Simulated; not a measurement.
# Re2O6, r2SCAN: a self-consistent calculation at fixed positions

Program: an electronic-structure code (development build), plane waves with its own PAW datasets. The cell matches entry 1529828 of the Crystallography Open Database, at 1.015 times its volume per atom.

## Input

Lengths are in Å, energies in eV and positions fractional. Keys for the starting density, mixing and convergence are left out.

```yaml
crystal:
  lattice:
    - [4.87140115, 0.0, 0.0]
    - [-2.43570057, 4.21875598, 0.0]
    - [0.0, 0.0, 4.50162482]
  atoms:
    - { symbol: Re, position: [0.3333, 0.6667, 0.25] }
    - { symbol: Re, position: [0.6666, 0.3333, 0.75] }
    - { symbol: O, position: [0.3333, 0.0, 0.0] }
    - { symbol: O, position: [0.3333, 0.3333, 0.5] }
    - { symbol: O, position: [0.0, 0.3333, 0.0] }
    - { symbol: O, position: [0.6667, 0.0, 0.5] }
    - { symbol: O, position: [0.6667, 0.6667, 0.0] }
    - { symbol: O, position: [0.0, 0.6667, 0.5] }
kpoints:
  mp_grid: { grid: [4, 4, 4], shift: [0.0, 0.0, 0.0] }
magnetization:
  spin_polarized: false
scf:
  occupations: { method: fermi_dirac }
  lower_state_search: "off"
hamiltonian:
  pseudopotentials: { kind: paw }
  xc: r2scan
basis:
  ecutwfc: 500
```

## Result

- Free energy: -25169.1774 eV per cell, -3146.1472 eV per atom (its zero depends on the PAW datasets)
- Energy extrapolated to zero smearing: -25169.1041 eV per cell
- Valence electrons: 66
- k-points at the start of the run: 24
- Spin: not polarised

Electrons near each atom are the smooth valence density's integral over a sphere (radii in Å: Re 1.40, O 0.95). The spheres may overlap, only waves up to 11 Å⁻¹ are summed, and the values aren't ionic charges.

| Atom | Electrons |
|---|---|
| Re 1 | 14.03 |
| Re 2 | 14.03 |
| O 3 | 5.68 |
| O 4 | 5.68 |
| O 5 | 5.68 |
| O 6 | 5.68 |
| O 7 | 5.68 |
| O 8 | 5.68 |

Long-wave Fourier components of the smooth valence density, as the integral over the cell of the density times exp(-iG·r), in electrons:

| h k l | d, Å | Re | Im |
|---|---|---|---|
| 1 0 0 | 4.219 | -10.4 | 0.00 |
| 1 -1 0 | 4.219 | -10.4 | 0.00 |
| 0 1 0 | 4.219 | -10.4 | 0.00 |
| 1 0 1 | 3.078 | -14.1 | 0.00 |
| 1 0 -1 | 3.078 | 14.1 | 0.00 |
| 1 -1 1 | 3.078 | 14.1 | 0.00 |
| 1 -1 -1 | 3.078 | -14.1 | 0.00 |
| 0 1 1 | 3.078 | 14.1 | 0.00 |
| 0 1 -1 | 3.078 | -14.1 | 0.00 |
| 2 -1 0 | 2.436 | 1.26 | 0.01 |
| 1 1 0 | 2.436 | 1.26 | 0.00 |
| 1 -2 0 | 2.436 | 1.26 | 0.00 |
| 0 0 2 | 2.251 | 9.71 | 0.00 |
| 2 -1 1 | 2.142 | 0.00 | 17.0 |

This state isn't known to be the ground state.
